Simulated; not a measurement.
# Mg2Bi2Ca, r2SCAN: a self-consistent calculation at fixed positions

Program: an electronic-structure code (development build), plane waves with its own PAW datasets. The cell is strained, with displaced atoms. It was generated, and needn't be a real material.

## Input

Lengths are in Å, energies in eV and positions fractional. Keys for the starting density, mixing and convergence are left out.

```yaml
crystal:
  lattice:
    - [2.363297, 4.009929, -0.032972]
    - [-2.415207, 4.0399, -0.091482]
    - [0.095001, -0.116666, 7.396378]
  atoms:
    - { symbol: Mg, position: [0.321634, 0.286249, 0.627449] }
    - { symbol: Mg, position: [0.667147, 0.652975, 0.356387] }
    - { symbol: Bi, position: [0.299032, 0.379576, 0.196841] }
    - { symbol: Bi, position: [0.640692, 0.709746, 0.71923] }
    - { symbol: Ca, position: [0.997846, 0.018488, 0.007319] }
kpoints:
  mp_grid: { grid: [5, 4, 3], shift: [0.5, 0.5, 0.0] }
magnetization:
  spin_polarized: false
scf:
  occupations: { method: fermi_dirac }
  lower_state_search: "off"
hamiltonian:
  pseudopotentials: { kind: paw }
  xc: r2scan
basis:
  ecutwfc: 500
```

## Result

- Free energy: -30499.2246 eV per cell, -6099.8449 eV per atom (its zero depends on the PAW datasets)
- Energy extrapolated to zero smearing: -30499.2245 eV per cell
- Valence electrons: 60
- k-points at the start of the run: 30
- Spin: not polarised

Electrons near each atom are the smooth valence density's integral over a sphere (radii in Å: Mg 1.40, Bi 1.40, Ca 1.40). The spheres may overlap, only waves up to 11 Å⁻¹ are summed, and the values aren't ionic charges.

| Atom | Electrons |
|---|---|
| Mg 1 | 8.95 |
| Mg 2 | 8.94 |
| Bi 3 | 13.14 |
| Bi 4 | 13.17 |
| Ca 5 | 8.42 |

Long-wave Fourier components of the smooth valence density, as the integral over the cell of the density times exp(-iG·r), in electrons:

| h k l | d, Å | Re | Im |
|---|---|---|---|
| 0 0 1 | 7.392 | -1.54 | -0.53 |
| 0 1 0 | 4.130 | -9.80 | 1.00 |
| 1 0 0 | 4.086 | -10.4 | -2.06 |
| 1 1 0 | 4.023 | -13.4 | -1.91 |
| 0 0 2 | 3.696 | -12.2 | -10.5 |
| 0 1 -1 | 3.664 | 13.7 | -9.64 |
| 1 0 1 | 3.584 | 5.52 | -6.54 |
| 1 1 -1 | 3.581 | 5.42 | 8.16 |
| 1 0 -1 | 3.568 | 16.8 | -0.72 |
| 0 1 1 | 3.549 | 3.40 | 2.70 |
| 1 1 1 | 3.489 | 18.4 | 0.92 |
| 0 1 -2 | 2.807 | 24.7 | -5.49 |
| 1 1 -2 | 2.765 | 0.33 | -4.50 |
| 1 0 2 | 2.748 | -2.05 | 1.37 |

This state isn't known to be the ground state.
